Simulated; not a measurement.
# Tl4Zr2S6, PBE: a self-consistent calculation at fixed positions

Program: an electronic-structure code (development build), plane waves with its own PAW datasets. The cell is strained, with displaced atoms. It was generated, and needn't be a real material.

## Input

Lengths are in Å, energies in eV and positions fractional. Keys for the starting density, mixing and convergence are left out.

```yaml
crystal:
  lattice:
    - [8.048779, -0.021921, -0.206478]
    - [-0.010426, 3.742185, -0.016334]
    - [-1.625163, -0.040498, 10.137625]
  atoms:
    - { symbol: Tl, position: [0.057665, 0.227936, 0.655395] }
    - { symbol: Tl, position: [0.935549, 0.779564, 0.350121] }
    - { symbol: Tl, position: [0.734095, 0.250481, 0.004139] }
    - { symbol: Tl, position: [0.228467, 0.725013, 0.98745] }
    - { symbol: Zr, position: [0.417377, 0.234902, 0.33159] }
    - { symbol: Zr, position: [0.602528, 0.788788, 0.667402] }
    - { symbol: S, position: [0.139271, 0.246637, 0.190882] }
    - { symbol: S, position: [0.862799, 0.743058, 0.79257] }
    - { symbol: S, position: [0.443712, 0.2336, 0.790661] }
    - { symbol: S, position: [0.533262, 0.738514, 0.201661] }
    - { symbol: S, position: [0.692497, 0.2431, 0.510335] }
    - { symbol: S, position: [0.306666, 0.749532, 0.475679] }
kpoints:
  mp_grid: { grid: [3, 5, 2], shift: [0.5, 0.5, 0.5] }
magnetization:
  spin_polarized: false
scf:
  occupations: { method: fermi_dirac }
  lower_state_search: "off"
hamiltonian:
  pseudopotentials: { kind: paw }
  xc: pbe
basis:
  ecutwfc: 420
```

## Result

- Free energy: -59568.0469 eV per cell, -4964.0039 eV per atom (its zero depends on the PAW datasets)
- Energy extrapolated to zero smearing: -59568.0459 eV per cell
- Valence electrons: 112
- k-points at the start of the run: 15
- Spin: not polarised

Electrons near each atom are the smooth valence density's integral over a sphere (radii in Å: Tl 1.40, Zr 1.40, S 1.32). The spheres may overlap, only waves up to 11 Å⁻¹ are summed, and the values aren't ionic charges.

| Atom | Electrons |
|---|---|
| Tl 1 | 11.18 |
| Tl 2 | 11.15 |
| Tl 3 | 11.16 |
| Tl 4 | 11.18 |
| Zr 5 | 10.00 |
| Zr 6 | 10.06 |
| S 7 | 5.32 |
| S 8 | 5.45 |
| S 9 | 5.28 |
| S 10 | 5.35 |
| S 11 | 5.41 |
| S 12 | 5.36 |

Long-wave Fourier components of the smooth valence density, as the integral over the cell of the density times exp(-iG·r), in electrons:

| h k l | d, Å | Re | Im |
|---|---|---|---|
| 0 0 1 | 10.092 | -5.14 | 0.58 |
| 1 0 0 | 7.915 | -2.78 | 0.73 |
| 1 0 -1 | 6.870 | 7.21 | -2.97 |
| 1 0 1 | 5.737 | -7.26 | 0.10 |
| 0 0 2 | 5.046 | -2.21 | 0.85 |
| 1 0 -2 | 4.660 | -1.15 | 0.60 |
| 2 0 0 | 3.957 | 0.74 | -3.36 |
| 1 0 2 | 3.940 | 2.95 | -0.26 |
| 2 0 -1 | 3.938 | -31.5 | -2.67 |
| 0 1 0 | 3.742 | 4.05 | -0.30 |
| 0 1 -1 | 3.519 | -5.22 | -1.33 |
| 0 1 1 | 3.498 | -2.90 | 0.47 |
| 2 0 1 | 3.474 | -7.64 | -5.38 |
| 2 0 -2 | 3.435 | -3.15 | -3.85 |

This state isn't known to be the ground state.
